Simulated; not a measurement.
# Tm4InGe4Ni2, a composed functional: a self-consistent calculation at fixed positions

Program: an electronic-structure code (development build), plane waves with its own PAW datasets. The cell is strained, with displaced atoms. It was generated, and needn't be a real material.

## Input

Lengths are in Å, energies in eV and positions fractional. Keys for the starting density, mixing and convergence are left out.

```yaml
crystal:
  lattice:
    - [-0.030872, 4.290889, -0.004205]
    - [7.95316, -2.201842, -0.046171]
    - [2.339811, -0.009695, -6.733635]
  atoms:
    - { symbol: Tm, position: [0.44575, 0.834623, 0.415241] }
    - { symbol: Tm, position: [0.572492, 0.194933, 0.615643] }
    - { symbol: Tm, position: [0.343567, 0.692684, 0.949122] }
    - { symbol: Tm, position: [0.665298, 0.308682, 0.074321] }
    - { symbol: In, position: [0.97667, 0.989747, 0.044439] }
    - { symbol: Ge, position: [0.173577, 0.405884, 0.776952] }
    - { symbol: Ge, position: [0.761795, 0.597594, 0.291142] }
    - { symbol: Ge, position: [0.05626, 0.125367, 0.3595] }
    - { symbol: Ge, position: [0.936074, 0.860384, 0.696064] }
    - { symbol: Ni, position: [0.256966, 0.420213, 0.355769] }
    - { symbol: Ni, position: [0.778567, 0.534776, 0.664705] }
kpoints:
  mp_grid: { grid: [5, 3, 3], shift: [0.0, 0.5, 0.0] }
magnetization:
  spin_polarized: false
scf:
  occupations: { method: gaussian, width: 0.0659 }
  lower_state_search: "off"
hamiltonian:
  pseudopotentials: { kind: paw }
  xc: { exchange: rpbe, correlation: lda }
basis:
  ecutwfc: 420
```

## Result

- Free energy: -86777.0232 eV per cell, -7888.8203 eV per atom (its zero depends on the PAW datasets)
- Energy extrapolated to zero smearing: -86776.9516 eV per cell
- Valence electrons: 197
- k-points at the start of the run: 23
- Spin: not polarised

Electrons near each atom are the smooth valence density's integral over a sphere (radii in Å: Tm 1.40, In 1.40, Ge 1.40, Ni 1.38). The spheres may overlap, only waves up to 11 Å⁻¹ are summed, and the values aren't ionic charges.

| Atom | Electrons |
|---|---|
| Tm 1 | 20.93 |
| Tm 2 | 20.96 |
| Tm 3 | 20.95 |
| Tm 4 | 20.98 |
| In 5 | 11.49 |
| Ge 6 | 13.16 |
| Ge 7 | 13.15 |
| Ge 8 | 13.24 |
| Ge 9 | 13.11 |
| Ni 10 | 17.74 |
| Ni 11 | 17.74 |

Long-wave Fourier components of the smooth valence density, as its integral over the cell times exp(-iG·r), in electrons:

| h k l | d, Å | Re | Im |
|---|---|---|---|
| 0 1 0 | 7.481 | -21.2 | -4.36 |
| 0 0 1 | 6.719 | -16.8 | 0.94 |
| 0 1 1 | 6.117 | -11.3 | -1.26 |
| 0 1 -1 | 4.331 | -2.24 | 7.60 |
| 1 -1 0 | 4.140 | -3.91 | -0.76 |
| 1 0 0 | 4.109 | -14.7 | 5.41 |
| 0 2 1 | 3.862 | -8.09 | -2.56 |
| 0 2 0 | 3.741 | -12.3 | 11.6 |
| 1 -1 -1 | 3.676 | -20.5 | 14.7 |
| 1 0 1 | 3.662 | -0.46 | 3.43 |
| 0 1 2 | 3.538 | -7.39 | -0.77 |
| 1 -1 1 | 3.390 | 8.85 | -6.31 |
| 1 0 -1 | 3.368 | 14.3 | -6.36 |
| 0 0 2 | 3.360 | 1.38 | 3.73 |

This state isn't known to be the ground state.
